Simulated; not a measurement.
# CmAs, PBE: a self-consistent calculation at fixed positions

Program: an electronic-structure code (development build), plane waves with its own PAW datasets. The cell is a known structure type with other elements put in, then strained and with its atoms displaced. It was generated, and needn't be a real material.

## Input

Lengths are in Å, energies in eV and positions fractional. Keys for the starting density, mixing and convergence are left out.

```yaml
crystal:
  lattice:
    - [0.000526, 2.959085, 2.958451]
    - [2.959525, -0.000373, 2.95935]
    - [2.95904, 2.959499, 0.000112]
  atoms:
    - { symbol: Cm, position: [0.519742, 0.502453, 0.454245] }
    - { symbol: As, position: [0.036498, 0.983834, 0.916175] }
kpoints:
  mp_grid: { grid: [5, 5, 5], shift: [0.0, 0.0, 0.0] }
magnetization:
  spin_polarized: false
scf:
  occupations: { method: cold, width: 0.0697 }
  lower_state_search: "off"
hamiltonian:
  pseudopotentials: { kind: paw }
  xc: pbe
basis:
  ecutwfc: 420
```

## Result

- Free energy: -21047.9149 eV per cell, -10523.9574 eV per atom (its zero depends on the PAW datasets)
- Energy extrapolated to zero smearing: -21047.9178 eV per cell
- Valence electrons: 33
- k-points at the start of the run: 63
- Spin: not polarised

Electrons near each atom are the smooth valence density's integral over a sphere (radii in Å: Cm 1.40, As 1.40). The spheres may overlap, only waves up to 11 Å⁻¹ are summed, and the values aren't ionic charges.

| Atom | Electrons |
|---|---|
| Cm 1 | 15.43 |
| As 2 | 14.18 |

Long-wave Fourier components of the smooth valence density, as its integral over the cell times exp(-iG·r), in electrons:

| h k l | d, Å | Re | Im |
|---|---|---|---|
| 0 1 0 | 3.418 | 0.05 | 1.29 |
| 1 1 1 | 3.417 | -0.64 | 2.67 |
| 0 0 1 | 3.417 | -0.94 | 2.45 |
| 1 0 0 | 3.416 | -0.10 | -1.16 |
| 1 0 1 | 2.959 | 18.9 | 4.47 |
| 0 1 1 | 2.959 | 17.1 | 8.40 |
| 1 1 0 | 2.959 | 19.2 | -2.58 |
| 0 1 -1 | 2.093 | 12.5 | -4.85 |
| 1 2 1 | 2.093 | 12.4 | 4.36 |
| 1 1 2 | 2.092 | 9.86 | 8.46 |
| 1 -1 0 | 2.092 | 12.9 | -3.06 |
| 2 1 1 | 2.092 | 13.3 | 1.40 |
| 1 0 -1 | 2.092 | 10.9 | -7.49 |
| 1 -1 1 | 1.785 | 1.85 | 0.42 |

This state isn't known to be the ground state.
